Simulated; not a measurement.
# Ge4Zr4Pt4, r2SCAN: a self-consistent calculation at fixed positions

Program: an electronic-structure code (development build), plane waves with its own PAW datasets. The cell is a known structure type with other elements put in, at an estimated volume. It was generated, and needn't be a real material.

## Input

Lengths are in Å, energies in eV and positions fractional. Keys for the starting density, mixing and convergence are left out.

```yaml
crystal:
  lattice:
    - [6.451656, 0.0, 0.0]
    - [0.0, 3.825283, 0.0]
    - [0.0, 0.0, 7.394432]
  atoms:
    - { symbol: Ge, position: [0.7573, 0.25, 0.6223] }
    - { symbol: Ge, position: [0.7427, 0.75, 0.1223] }
    - { symbol: Ge, position: [0.2573, 0.25, 0.8777] }
    - { symbol: Ge, position: [0.2427, 0.75, 0.3777] }
    - { symbol: Zr, position: [0.0257, 0.25, 0.1779] }
    - { symbol: Zr, position: [0.4743, 0.75, 0.6779] }
    - { symbol: Zr, position: [0.5257, 0.25, 0.3221] }
    - { symbol: Zr, position: [0.9743, 0.75, 0.8221] }
    - { symbol: Pt, position: [0.1448, 0.25, 0.5631] }
    - { symbol: Pt, position: [0.3552, 0.75, 0.0631] }
    - { symbol: Pt, position: [0.6448, 0.25, 0.9369] }
    - { symbol: Pt, position: [0.8552, 0.75, 0.4369] }
kpoints:
  mp_grid: { grid: [3, 5, 3], shift: [0.5, 0.0, 0.5] }
magnetization:
  spin_polarized: false
scf:
  occupations: { method: fermi_dirac }
  lower_state_search: "off"
hamiltonian:
  pseudopotentials: { kind: paw }
  xc: r2scan
basis:
  ecutwfc: 500
```

## Result

- Free energy: -84149.8558 eV per cell, -7012.4880 eV per atom (its zero depends on the PAW datasets)
- Energy extrapolated to zero smearing: -84149.8252 eV per cell
- Valence electrons: 176
- k-points at the start of the run: 12
- Spin: not polarised

Electrons near each atom are the smooth valence density's integral over a sphere (radii in Å: Ge 1.40, Zr 1.40, Pt 1.40). The spheres may overlap, only waves up to 11 Å⁻¹ are summed, and the values aren't ionic charges.

| Atom | Electrons |
|---|---|
| Ge 1 | 13.86 |
| Ge 2 | 13.86 |
| Ge 3 | 13.86 |
| Ge 4 | 13.86 |
| Zr 5 | 10.25 |
| Zr 6 | 10.25 |
| Zr 7 | 10.25 |
| Zr 8 | 10.25 |
| Pt 9 | 17.46 |
| Pt 10 | 17.46 |
| Pt 11 | 17.46 |
| Pt 12 | 17.46 |

Long-wave Fourier components of the smooth valence density, as its integral over the cell times exp(-iG·r), in electrons:

| h k l | d, Å | Re | Im |
|---|---|---|---|
| 1 0 1 | 4.861 | -19.3 | 0.00 |
| 1 0 -1 | 4.861 | -19.3 | 0.00 |
| 0 0 2 | 3.697 | 19.4 | 0.00 |
| 0 1 1 | 3.398 | 23.2 | 0.00 |
| 0 1 -1 | 3.398 | -23.2 | 0.00 |
| 2 0 0 | 3.226 | -27.3 | 0.00 |
| 1 0 2 | 3.208 | 11.0 | 0.00 |
| 1 0 -2 | 3.208 | -11.0 | 0.00 |
| 1 1 1 | 3.006 | 2.21 | 0.00 |
| 1 1 -1 | 3.006 | 2.21 | 0.00 |
| 1 -1 1 | 3.006 | -2.21 | 0.00 |
| 1 -1 -1 | 3.006 | -2.21 | 0.00 |
| 2 0 1 | 2.957 | 7.06 | 0.00 |
| 2 0 -1 | 2.957 | -7.06 | 0.00 |

This state isn't known to be the ground state.
